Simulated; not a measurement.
# SnRhMg, HSE06: a self-consistent calculation at fixed positions

Program: an electronic-structure code (development build), plane waves with its own PAW datasets. The cell is a known structure type with other elements put in, then strained and with its atoms displaced. It was generated, and needn't be a real material.

## Input

Lengths are in Å, energies in eV and positions fractional. Keys for the starting density, mixing and convergence are left out.

```yaml
crystal:
  lattice:
    - [-0.03365, 3.214492, 3.154474]
    - [3.062411, 0.048638, 3.072187]
    - [3.117415, 3.187208, -0.006366]
  atoms:
    - { symbol: Sn, position: [0.022756, 0.973094, 0.017933] }
    - { symbol: Rh, position: [0.219166, 0.252863, 0.280614] }
    - { symbol: Mg, position: [0.511621, 0.465588, 0.531897] }
kpoints:
  mp_grid: { grid: [3, 3, 3], shift: [0, 0, 0] }
magnetization:
  spin_polarized: false
scf:
  occupations: { method: fermi_dirac }
hamiltonian:
  pseudopotentials: { kind: paw }
  xc: hse06
basis:
  ecutwfc: 420
```

## Result

The hybrid ran on the mesh above. Its free energy and density were then corrected to a 5×5×5 mesh, by adding the change that a PBE run showed between the two meshes.

- Free energy: -14358.6681 eV per cell, -4786.2227 eV per atom (its zero depends on the PAW datasets)
- Valence electrons: 41
- k-points at the start of the run: 14
- Spin: not polarised

Electrons near each atom are the smooth valence density's integral over a sphere (radii in Å: Sn 1.40, Rh 1.40, Mg 1.40). The spheres may overlap, only waves up to 11 Å⁻¹ are summed, and the values aren't ionic charges.

| Atom | Electrons |
|---|---|
| Sn 1 | 12.33 |
| Rh 2 | 16.48 |
| Mg 3 | 9.06 |

Long-wave Fourier components of the smooth valence density, as its integral over the cell times exp(-iG·r), in electrons:

| h k l | d, Å | Re | Im |
|---|---|---|---|
| 1 0 0 | 3.673 | 4.16 | -13.0 |
| 0 0 1 | 3.631 | -0.54 | -11.7 |
| 1 1 1 | 3.619 | 1.90 | 12.0 |
| 0 1 0 | 3.546 | 1.44 | -12.3 |
| 1 0 1 | 3.176 | 3.92 | -4.16 |
| 1 1 0 | 3.115 | 4.54 | -0.71 |
| 0 1 1 | 3.106 | 4.67 | 2.93 |
| 2 1 1 | 2.251 | 19.8 | -0.80 |
| 1 0 -1 | 2.232 | 19.3 | 3.52 |
| 1 1 2 | 2.229 | 19.4 | -4.36 |
| 1 -1 0 | 2.212 | 19.0 | -1.95 |
| 0 1 -1 | 2.197 | 18.7 | 5.42 |
| 1 2 1 | 2.168 | 19.2 | 1.17 |
| 2 0 1 | 1.922 | -1.94 | 6.05 |

This state isn't known to be the ground state.
